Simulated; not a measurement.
# Rh4Si12, r2SCAN: a self-consistent calculation at fixed positions

Program: an electronic-structure code (development build), plane waves with its own PAW datasets. The cell is a known structure type with other elements put in, at an estimated volume. It was generated, and needn't be a real material.

## Input

Lengths are in Å, energies in eV and positions fractional. Keys for the starting density, mixing and convergence are left out.

```yaml
crystal:
  lattice:
    - [-3.846665, 3.846665, 3.846665]
    - [3.846665, -3.846665, 3.846665]
    - [3.846665, 3.846665, -3.846665]
  atoms:
    - { symbol: Rh, position: [0.5, 0.5, 0.5] }
    - { symbol: Rh, position: [0.0, 0.0, 0.5] }
    - { symbol: Rh, position: [0.5, 0.0, 0.0] }
    - { symbol: Rh, position: [0.0, 0.5, 0.0] }
    - { symbol: Si, position: [0.4942, 0.1459, 0.3483] }
    - { symbol: Si, position: [0.7976, 0.1459, 0.6517] }
    - { symbol: Si, position: [0.5058, 0.8541, 0.6517] }
    - { symbol: Si, position: [0.2024, 0.8541, 0.3483] }
    - { symbol: Si, position: [0.3483, 0.4942, 0.1459] }
    - { symbol: Si, position: [0.6517, 0.7976, 0.1459] }
    - { symbol: Si, position: [0.6517, 0.5058, 0.8541] }
    - { symbol: Si, position: [0.3483, 0.2024, 0.8541] }
    - { symbol: Si, position: [0.1459, 0.3483, 0.4942] }
    - { symbol: Si, position: [0.1459, 0.6517, 0.7976] }
    - { symbol: Si, position: [0.8541, 0.6517, 0.5058] }
    - { symbol: Si, position: [0.8541, 0.3483, 0.2024] }
kpoints:
  mp_grid: { grid: [4, 4, 4], shift: [0.0, 0.0, 0.0] }
magnetization:
  spin_polarized: false
scf:
  occupations: { method: fermi_dirac }
  lower_state_search: "off"
hamiltonian:
  pseudopotentials: { kind: paw }
  xc: r2scan
basis:
  ecutwfc: 500
```

## Result

- Free energy: -33322.8641 eV per cell, -2082.6790 eV per atom (its zero depends on the PAW datasets)
- Energy extrapolated to zero smearing: -33322.7182 eV per cell
- Valence electrons: 116
- k-points at the start of the run: 8
- Spin: not polarised

Electrons near each atom are the smooth valence density's integral over a sphere (radii in Å: Rh 1.40, Si 1.40). The spheres may overlap, only waves up to 11 Å⁻¹ are summed, and the values aren't ionic charges.

| Atom | Electrons |
|---|---|
| Rh 1 | 17.46 |
| Rh 2 | 17.46 |
| Rh 3 | 17.46 |
| Rh 4 | 17.46 |
| Si 5 | 4.09 |
| Si 6 | 4.09 |
| Si 7 | 4.09 |
| Si 8 | 4.09 |
| Si 9 | 4.09 |
| Si 10 | 4.09 |
| Si 11 | 4.09 |
| Si 12 | 4.09 |
| Si 13 | 4.09 |
| Si 14 | 4.09 |
| Si 15 | 4.09 |
| Si 16 | 4.09 |

Long-wave Fourier components of the smooth valence density, as its integral over the cell times exp(-iG·r), in electrons:

| h k l | d, Å | Re | Im |
|---|---|---|---|
| 0 0 1 | 5.440 | -3.52 | 0.00 |
| 0 1 0 | 5.440 | -3.52 | 0.00 |
| 0 1 -1 | 5.440 | -3.52 | 0.00 |
| 1 0 0 | 5.440 | -3.52 | 0.00 |
| 1 0 -1 | 5.440 | -3.52 | 0.00 |
| 1 -1 0 | 5.440 | -3.52 | 0.00 |
| 1 1 -1 | 3.847 | -47.8 | 0.00 |
| 1 -1 1 | 3.847 | -47.8 | 0.00 |
| 1 -1 -1 | 3.847 | -47.8 | 0.00 |
| 1 1 -2 | 3.141 | -2.05 | 0.00 |
| 2 0 -1 | 3.141 | -2.05 | 0.00 |
| 0 1 1 | 3.141 | -2.05 | 0.00 |
| 0 1 -2 | 3.141 | -2.05 | 0.00 |
| 0 2 -1 | 3.141 | -2.05 | 0.00 |

This state isn't known to be the ground state.
